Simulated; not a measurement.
# O7SrAl2B2, a composed functional: a self-consistent calculation at fixed positions

Program: an electronic-structure code (development build), plane waves with its own PAW datasets. The cell is a slab in vacuum. It was generated, and needn't be a real material.

## Input

Lengths are in Å, energies in eV and positions fractional. Keys for the starting density, mixing and convergence are left out.

```yaml
crystal:
  lattice:
    - [4.850866, 0.0, 0.0]
    - [-2.299954, 8.14572, 0.0]
    - [0.0, 0.0, 20.2943492]
  atoms:
    - { symbol: O, position: [0.775819, 0.424909, 0.53038588] }
    - { symbol: O, position: [0.173441, 0.747725, 0.49640497] }
    - { symbol: O, position: [0.599344, 0.722078, 0.52913026] }
    - { symbol: O, position: [0.553379, 0.778264, 0.4188358] }
    - { symbol: O, position: [0.298239, 0.130685, 0.52401152] }
    - { symbol: O, position: [0.75732, 0.182604, 0.43841655] }
    - { symbol: O, position: [0.857253, 0.128784, 0.56332712] }
    - { symbol: Sr, position: [0.070252, 0.98341, 0.42584771] }
    - { symbol: Al, position: [0.863004, 0.659702, 0.55179966] }
    - { symbol: Al, position: [0.679324, 0.245765, 0.51922618] }
    - { symbol: B, position: [0.154252, 0.125332, 0.5811642] }
    - { symbol: B, position: [0.448588, 0.744567, 0.48752281] }
kpoints:
  mp_grid: { grid: [4, 3, 1], shift: [0.0, 0.0, 0.0] }
magnetization:
  spin_polarized: false
scf:
  occupations: { method: gaussian, width: 0.1763 }
  lower_state_search: "off"
hamiltonian:
  pseudopotentials: { kind: paw }
  xc:
    exchange: { pbe: { weight: 1.0, kappa: 0.72, mu: 0.2781 } }
    correlation: { pbe: { weight: 1.0, beta: 0.0398 } }
efield:
  axis: 3
  dipole_correction: true
  amplitude: 0.074
basis:
  ecutwfc: 420
```

## Result

- Free energy: -9012.2156 eV per cell, -751.0180 eV per atom (its zero depends on the PAW datasets)
- Energy extrapolated to zero smearing: -9012.1629 eV per cell
- Valence electrons: 64
- k-points at the start of the run: 7
- Spin: not polarised

Electrons near each atom are the smooth valence density's integral over a sphere (radii in Å: O 0.95, Sr 1.40, Al 1.40, B 1.15). The spheres may overlap, only waves up to 11 Å⁻¹ are summed, and the values aren't ionic charges.

| Atom | Electrons |
|---|---|
| O 1 | 5.85 |
| O 2 | 5.89 |
| O 3 | 6.23 |
| O 4 | 5.65 |
| O 5 | 5.91 |
| O 6 | 5.55 |
| O 7 | 5.77 |
| Sr 8 | 7.96 |
| Al 9 | 3.54 |
| Al 10 | 5.42 |
| B 11 | 3.84 |
| B 12 | 6.12 |

Long-wave Fourier components of the smooth valence density, as the integral over the cell of the density times exp(-iG·r), in electrons:

| h k l | d, Å | Re | Im |
|---|---|---|---|
| 0 0 1 | 20.294 | -59.7 | -1.90 |
| 0 0 2 | 10.147 | 48.1 | 2.66 |
| 0 1 0 | 8.146 | 14.1 | 1.97 |
| 0 1 1 | 7.559 | -8.39 | -5.47 |
| 0 1 -1 | 7.559 | -16.3 | 1.46 |
| 0 0 3 | 6.765 | -32.4 | -1.57 |
| 0 1 2 | 6.352 | 0.95 | 8.26 |
| 0 1 -2 | 6.352 | 14.3 | -3.93 |
| 0 1 3 | 5.204 | 6.03 | -9.85 |
| 0 1 -3 | 5.204 | -9.02 | 4.78 |
| 0 0 4 | 5.074 | 16.4 | -1.46 |
| 1 0 0 | 4.668 | 1.29 | 7.50 |
| 1 -1 0 | 4.629 | -0.34 | 2.09 |
| 1 0 1 | 4.550 | -1.48 | -5.80 |

This state isn't known to be the ground state.
